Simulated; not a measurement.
# Bi4Fe4O12, PBE +U: a self-consistent calculation at fixed positions

Program: an electronic-structure code (development build), plane waves with its own PAW datasets. The cell matches entry 4501315 of the Crystallography Open Database, at 1.036 times its volume per atom.

## Input

Lengths are in Å, energies in eV and positions fractional. Keys for the starting density, mixing and convergence are left out.

```yaml
crystal:
  lattice:
    - [0.0, 3.25018259, 9.33274983]
    - [-2.81474789, -1.62510141, 9.33274983]
    - [2.81474789, -1.62510141, 9.33274983]
  atoms:
    - { symbol: Bi, position: [0.0003, 0.0003, 0.0003] }
    - { symbol: Bi, position: [0.5003, 0.5003, 0.5003] }
    - { symbol: Bi, position: [0.2503, 0.2503, 0.2503] }
    - { symbol: Bi, position: [0.7503, 0.7503, 0.7503] }
    - { symbol: Fe, position: [0.11035, 0.11035, 0.11035], spin: 4.0 }
    - { symbol: Fe, position: [0.61035, 0.61035, 0.61035], spin: 4.0 }
    - { symbol: Fe, position: [0.36035, 0.36035, 0.36035], spin: -4.0 }
    - { symbol: Fe, position: [0.86035, 0.86035, 0.86035], spin: -4.0 }
    - { symbol: O, position: [0.4959, 0.0302, 0.9058] }
    - { symbol: O, position: [0.9959, 0.5302, 0.4058] }
    - { symbol: O, position: [0.4058, 0.9959, 0.5302] }
    - { symbol: O, position: [0.9058, 0.4959, 0.0302] }
    - { symbol: O, position: [0.0302, 0.9058, 0.4959] }
    - { symbol: O, position: [0.5302, 0.4058, 0.9959] }
    - { symbol: O, position: [0.2802, 0.7459, 0.1558] }
    - { symbol: O, position: [0.7802, 0.2459, 0.6558] }
    - { symbol: O, position: [0.2459, 0.6558, 0.7802] }
    - { symbol: O, position: [0.7459, 0.1558, 0.2802] }
    - { symbol: O, position: [0.1558, 0.2802, 0.7459] }
    - { symbol: O, position: [0.6558, 0.7802, 0.2459] }
kpoints:
  mp_grid: { grid: [4, 4, 4], shift: [0.0, 0.0, 0.0] }
magnetization:
  spin_polarized: true
scf:
  occupations: { method: fermi_dirac, width: 0.0252 }
hamiltonian:
  pseudopotentials: { kind: paw }
  xc: pbe
  hubbard:
    projectors: atomic
    sites: [{ species: Fe, l: d, u: 6.16, j: 0.45 }]
basis:
  ecutwfc: 420
```

## Result

- Free energy: -74301.3799 eV per cell, -3715.0690 eV per atom (its zero depends on the PAW datasets)
- Energy extrapolated to zero smearing: -74301.3799 eV per cell
- Valence electrons: 196
- k-points at the start of the run: 14
- Spin: collinear
- Total spin moment of the cell: about 0.0 μB

Electrons near each atom are the smooth valence density's integral over a sphere (radii in Å: Bi 1.40, Fe 1.40, O 0.95). The spheres may overlap, only waves up to 11 Å⁻¹ are summed, and the values aren't ionic charges. The spin moments are the program's own, from other spheres that don't overlap.

| Atom | Electrons | Spin moment, μB |
|---|---|---|
| Bi 1 | 12.62 | 0.00 |
| Bi 2 | 12.62 | 0.00 |
| Bi 3 | 12.62 | 0.00 |
| Bi 4 | 12.62 | 0.00 |
| Fe 5 | 15.67 | 3.80 |
| Fe 6 | 15.67 | 3.80 |
| Fe 7 | 15.67 | -3.80 |
| Fe 8 | 15.67 | -3.80 |
| O 9 | 5.67 | 0.03 |
| O 10 | 5.67 | 0.03 |
| O 11 | 5.67 | 0.03 |
| O 12 | 5.67 | 0.03 |
| O 13 | 5.67 | 0.03 |
| O 14 | 5.67 | 0.03 |
| O 15 | 5.67 | -0.03 |
| O 16 | 5.67 | -0.03 |
| O 17 | 5.67 | -0.03 |
| O 18 | 5.67 | -0.03 |
| O 19 | 5.67 | -0.03 |
| O 20 | 5.67 | -0.03 |

Long-wave Fourier components of the smooth valence density, as its integral over the cell times exp(-iG·r), in electrons:

| h k l | d, Å | Re | Im |
|---|---|---|---|
| 1 1 2 | 4.000 | -19.9 | -32.0 |
| 1 2 1 | 4.000 | -19.9 | -32.0 |
| 2 1 1 | 4.000 | -19.9 | -32.0 |
| 2 3 3 | 2.843 | 51.9 | 17.0 |
| 3 2 3 | 2.843 | 51.9 | 17.0 |
| 3 3 2 | 2.843 | 51.9 | 17.0 |
| 0 1 -1 | 2.815 | 53.0 | 0.00 |
| 1 0 -1 | 2.815 | 53.0 | 0.00 |
| 1 -1 0 | 2.815 | 53.0 | 0.00 |
| 1 2 3 | 2.410 | 16.7 | -14.4 |
| 1 3 2 | 2.410 | -16.7 | 14.4 |
| 2 1 3 | 2.410 | -16.7 | 14.4 |
| 2 3 1 | 2.410 | 16.7 | -14.4 |
| 3 1 2 | 2.410 | 16.7 | -14.4 |

This state isn't known to be the ground state.
